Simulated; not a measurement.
# Rh3Hf, PBE: a self-consistent calculation at fixed positions

Program: an electronic-structure code (development build), plane waves with its own PAW datasets. The cell is strained, with displaced atoms. It was generated, and needn't be a real material.

## Input

Lengths are in Å, energies in eV and positions fractional. Keys for the starting density, mixing and convergence are left out.

```yaml
crystal:
  lattice:
    - [3.866674, -0.009581, 0.000777]
    - [-0.009581, 4.041323, 0.03022]
    - [0.000777, 0.03022, 3.93698]
  atoms:
    - { symbol: Rh, position: [0.008252, 0.465769, 0.519383], spin: 1, spin_axis: [0.0002, 0.00768, 0.99997] }
    - { symbol: Rh, position: [0.444278, 0.992816, 0.538276], spin: 1, spin_axis: [0.0002, 0.00768, 0.99997] }
    - { symbol: Rh, position: [0.491642, 0.512062, 0.965272], spin: 1, spin_axis: [0.0002, 0.00768, 0.99997] }
    - { symbol: Hf, position: [0.971952, 0.002831, 0.976274] }
kpoints:
  mp_grid: { grid: [5, 5, 5], shift: [0.0, 0.0, 0.5] }
magnetization:
  noncollinear: true
  spin_orbit: false
scf:
  occupations: { method: fermi_dirac }
hamiltonian:
  pseudopotentials: { kind: paw }
  xc: pbe
basis:
  ecutwfc: 420
```

## Result

- Free energy: -34932.1326 eV per cell, -8733.0331 eV per atom (its zero depends on the PAW datasets)
- Energy extrapolated to zero smearing: -34932.0676 eV per cell
- Valence electrons: 77
- k-points at the start of the run: 63
- Spin: spinor wavefunctions, with every site's spin moment under 0.01 μB

Electrons near each atom are the smooth valence density's integral over a sphere (radii in Å: Rh 1.40, Hf 1.40). The spheres may overlap, only waves up to 11 Å⁻¹ are summed, and the values aren't ionic charges.

| Atom | Electrons |
|---|---|
| Rh 1 | 16.47 |
| Rh 2 | 16.53 |
| Rh 3 | 16.46 |
| Hf 4 | 24.27 |

Long-wave Fourier components of the smooth valence density, as its integral over the cell times exp(-iG·r), in electrons:

| h k l | d, Å | Re | Im |
|---|---|---|---|
| 0 1 0 | 4.041 | 7.69 | -1.58 |
| 0 0 1 | 3.937 | 7.27 | 10.5 |
| 1 0 0 | 3.867 | 7.75 | -2.19 |
| 0 1 1 | 2.841 | 6.66 | 3.73 |
| 1 -1 0 | 2.800 | 6.93 | 4.12 |
| 0 1 -1 | 2.799 | 6.54 | 0.63 |
| 1 1 0 | 2.787 | 7.19 | -3.17 |
| 1 0 1 | 2.759 | 6.06 | 5.42 |
| 1 0 -1 | 2.758 | 4.94 | 6.90 |
| 1 -1 -1 | 2.293 | 36.9 | 2.93 |
| 1 1 1 | 2.286 | 37.1 | 7.34 |
| 1 -1 1 | 2.271 | 35.8 | 4.85 |
| 1 1 -1 | 2.263 | 35.4 | 5.18 |
| 0 2 0 | 2.021 | 31.8 | 1.98 |

This state isn't known to be the ground state.
